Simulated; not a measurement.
# Sr2O3CoIr, r2SCAN: a self-consistent calculation at fixed positions

Program: an electronic-structure code (development build), plane waves with its own PAW datasets. The cell is a crystal's, with a point defect. It was generated, and needn't be a real material.

## Input

Lengths are in Å, energies in eV and positions fractional. Keys for the starting density, mixing and convergence are left out.

```yaml
crystal:
  lattice:
    - [2.685445, 2.669469, 0.012729]
    - [2.653082, -2.637882, 0.008236]
    - [1.642374, 0.000182, -11.882102]
  atoms:
    - { symbol: Sr, position: [0.413014, 0.447776, 0.726106] }
    - { symbol: Sr, position: [0.521118, 0.543423, 0.252591] }
    - { symbol: O, position: [0.992261, 0.903453, 0.669918] }
    - { symbol: O, position: [0.019762, 0.990627, 0.343033] }
    - { symbol: Co, position: [0.968829, 0.024727, 0.501992] }
    - { symbol: O, position: [0.50282, 0.445872, 0.501098] }
    - { symbol: Ir, position: [0.853776, 0.155929, 0.988826] }
kpoints:
  mp_grid: { grid: [5, 5, 2], shift: [0.0, 0.5, 0.0] }
magnetization:
  spin_polarized: false
scf:
  occupations: { method: fermi_dirac }
  lower_state_search: "off"
hamiltonian:
  pseudopotentials: { kind: paw }
  xc: r2scan
basis:
  ecutwfc: 500
```

## Result

- Free energy: -25891.4628 eV per cell, -3698.7804 eV per atom (its zero depends on the PAW datasets)
- Energy extrapolated to zero smearing: -25891.2673 eV per cell
- Valence electrons: 72
- k-points at the start of the run: 26
- Spin: not polarised

Electrons near each atom are the smooth valence density's integral over a sphere (radii in Å: Sr 1.40, O 0.95, Co 1.39, Ir 1.40). The spheres may overlap, only waves up to 11 Å⁻¹ are summed, and the values aren't ionic charges.

| Atom | Electrons |
|---|---|
| Sr 1 | 8.01 |
| Sr 2 | 7.90 |
| O 3 | 5.58 |
| O 4 | 5.56 |
| Co 5 | 16.12 |
| O 6 | 5.38 |
| Ir 7 | 15.40 |

Long-wave Fourier components of the smooth valence density, as its integral over the cell times exp(-iG·r), in electrons:

| h k l | d, Å | Re | Im |
|---|---|---|---|
| 0 0 1 | 11.888 | -13.9 | 1.58 |
| 0 0 2 | 5.944 | 15.4 | -0.01 |
| 0 0 3 | 3.963 | 6.59 | 2.40 |
| 1 0 0 | 3.770 | 15.2 | 9.73 |
| 0 1 0 | 3.724 | 13.6 | -10.8 |
| 1 0 1 | 3.695 | -3.21 | 9.07 |
| 0 1 1 | 3.654 | -4.27 | -7.12 |
| 1 0 -1 | 3.500 | -7.66 | 5.39 |
| 0 1 -1 | 3.462 | -7.61 | -7.01 |
| 1 0 2 | 3.328 | 18.2 | 15.4 |
| 0 1 2 | 3.300 | 22.5 | -11.0 |
| 1 0 -2 | 3.057 | 19.1 | 10.4 |
| 0 1 -2 | 3.030 | 15.9 | -15.7 |
| 0 0 4 | 2.972 | 29.3 | 5.03 |

This state isn't known to be the ground state.
